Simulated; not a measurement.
# Ta3InN, a composed functional: a self-consistent calculation at fixed positions

Program: an electronic-structure code (development build), plane waves with its own PAW datasets. The cell is a known structure type with other elements put in, at an estimated volume. It was generated, and needn't be a real material.

## Input

Lengths are in Å, energies in eV and positions fractional. Keys for the starting density, mixing and convergence are left out.

```yaml
crystal:
  lattice:
    - [4.296479, 0.0, 0.0]
    - [0.0, 4.296479, 0.0]
    - [0.0, 0.0, 4.296479]
  atoms:
    - { symbol: Ta, position: [0.5, 0.5, 0.0] }
    - { symbol: Ta, position: [0.0, 0.5, 0.5] }
    - { symbol: Ta, position: [0.5, 0.0, 0.5] }
    - { symbol: In, position: [0.0, 0.0, 0.0] }
    - { symbol: "N", position: [0.5, 0.5, 0.5] }
kpoints:
  mp_grid: { grid: [4, 4, 4], shift: [0.0, 0.0, 0.0] }
magnetization:
  spin_polarized: false
scf:
  occupations: { method: fermi_dirac }
  lower_state_search: "off"
hamiltonian:
  pseudopotentials: { kind: paw }
  xc: { exchange: r2scan, correlation: pbe }
basis:
  ecutwfc: 500
```

## Result

- Free energy: -35824.4924 eV per cell, -7164.8985 eV per atom (its zero depends on the PAW datasets)
- Energy extrapolated to zero smearing: -35824.4016 eV per cell
- Valence electrons: 57
- k-points at the start of the run: 10
- Spin: not polarised

Electrons near each atom are the smooth valence density's integral over a sphere (radii in Å: Ta 1.40, In 1.40, N 1.02). The spheres may overlap, only waves up to 11 Å⁻¹ are summed, and the values aren't ionic charges.

| Atom | Electrons |
|---|---|
| Ta 1 | 11.37 |
| Ta 2 | 11.37 |
| Ta 3 | 11.37 |
| In 4 | 11.70 |
| N 5 | 5.25 |

Long-wave Fourier components of the smooth valence density, as its integral over the cell times exp(-iG·r), in electrons:

| h k l | d, Å | Re | Im |
|---|---|---|---|
| 0 0 1 | 4.296 | -3.47 | 0.00 |
| 0 1 0 | 4.296 | -3.47 | 0.00 |
| 1 0 0 | 4.296 | -3.47 | 0.00 |
| 0 1 1 | 3.038 | 4.37 | 0.00 |
| 0 1 -1 | 3.038 | 4.37 | 0.00 |
| 1 0 1 | 3.038 | 4.37 | 0.00 |
| 1 0 -1 | 3.038 | 4.37 | 0.00 |
| 1 1 0 | 3.038 | 4.37 | 0.00 |
| 1 -1 0 | 3.038 | 4.37 | 0.00 |
| 1 1 1 | 2.481 | 18.5 | 0.00 |
| 1 1 -1 | 2.481 | 18.5 | 0.00 |
| 1 -1 1 | 2.481 | 18.5 | 0.00 |
| 1 -1 -1 | 2.481 | 18.5 | 0.00 |
| 0 0 2 | 2.148 | 19.6 | 0.00 |

This state isn't known to be the ground state.
